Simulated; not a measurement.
# GdAs, PBE +U with spin-orbit coupling: a self-consistent calculation at fixed positions

Program: an electronic-structure code (development build), plane waves with its own PAW datasets. The cell is a known structure type with other elements put in, at an estimated volume, with no exact symmetry. It was generated, and needn't be a real material.

## Input

Lengths are in Å, energies in eV and positions fractional. Keys for the starting density, mixing and convergence are left out.

```yaml
crystal:
  lattice:
    - [0.0, 2.87213952, 2.87213952]
    - [2.87213952, 0.0, 2.87213952]
    - [2.87213952, 2.87213952, 0.0]
  atoms:
    - { symbol: Gd, position: [0.988350427, 0.019456479, 0.004068651] }
    - { symbol: As, position: [0.502571, 0.492278095, 0.498724254] }
kpoints:
  mp_grid: { grid: [5, 5, 5], shift: [0.0, 0.0, 0.0] }
magnetization:
  noncollinear: true
  spin_orbit: true
scf:
  occupations: { method: fermi_dirac, width: 0.0524 }
hamiltonian:
  pseudopotentials: { kind: paw_fr }
  xc: pbe
  hubbard:
    projectors: all-electron-ortho-atomic
    sites: [{ species: Gd, l: f, u_eff: 3.75 }]
basis:
  ecutwfc: 420
```

## Result

- Free energy: -14194.0360 eV per cell, -7097.0180 eV per atom (its zero depends on the PAW datasets)
- Energy extrapolated to zero smearing: -14194.0130 eV per cell
- Valence electrons: 33
- k-points at the start of the run: 63
- Spin: spinor wavefunctions, with every site's spin moment under 0.01 μB

Electrons near each atom are the smooth valence density's integral over a sphere (radii in Å: Gd 1.40, As 1.40). The spheres may overlap, only waves up to 11 Å⁻¹ are summed, and the values aren't ionic charges.

| Atom | Electrons |
|---|---|
| Gd 1 | 15.87 |
| As 2 | 14.28 |

Eigenvalues of the Hubbard occupation matrices (spin and orbital together):

- Gd 1 4f: 0.00 0.00 0.01 0.01 0.01 0.01 0.70 0.70 0.99 0.99 0.99 0.99 0.99 0.99

Long-wave Fourier components of the smooth valence density, as the integral over the cell of the density times exp(-iG·r), in electrons:

| h k l | d, Å | Re | Im |
|---|---|---|---|
| 0 0 1 | 3.317 | 0.58 | -0.38 |
| 0 1 0 | 3.317 | 0.51 | -1.92 |
| 1 0 0 | 3.317 | 0.56 | 1.01 |
| 1 1 1 | 3.317 | 0.57 | -1.29 |
| 0 1 1 | 2.872 | 19.8 | -0.92 |
| 1 0 1 | 2.872 | 19.9 | 0.40 |
| 1 1 0 | 2.872 | 19.9 | -0.17 |
| 0 1 -1 | 2.031 | 13.9 | -0.36 |
| 1 0 -1 | 2.031 | 13.9 | 0.49 |
| 1 1 2 | 2.031 | 13.9 | -0.33 |
| 1 2 1 | 2.031 | 13.8 | -0.68 |
| 1 -1 0 | 2.031 | 13.8 | 0.84 |
| 2 1 1 | 2.031 | 14.0 | 0.17 |
| 0 1 2 | 1.732 | -0.99 | -1.28 |

A later search on this cell and these settings reached a state 3703 meV per atom lower, so the state above isn't the ground state.
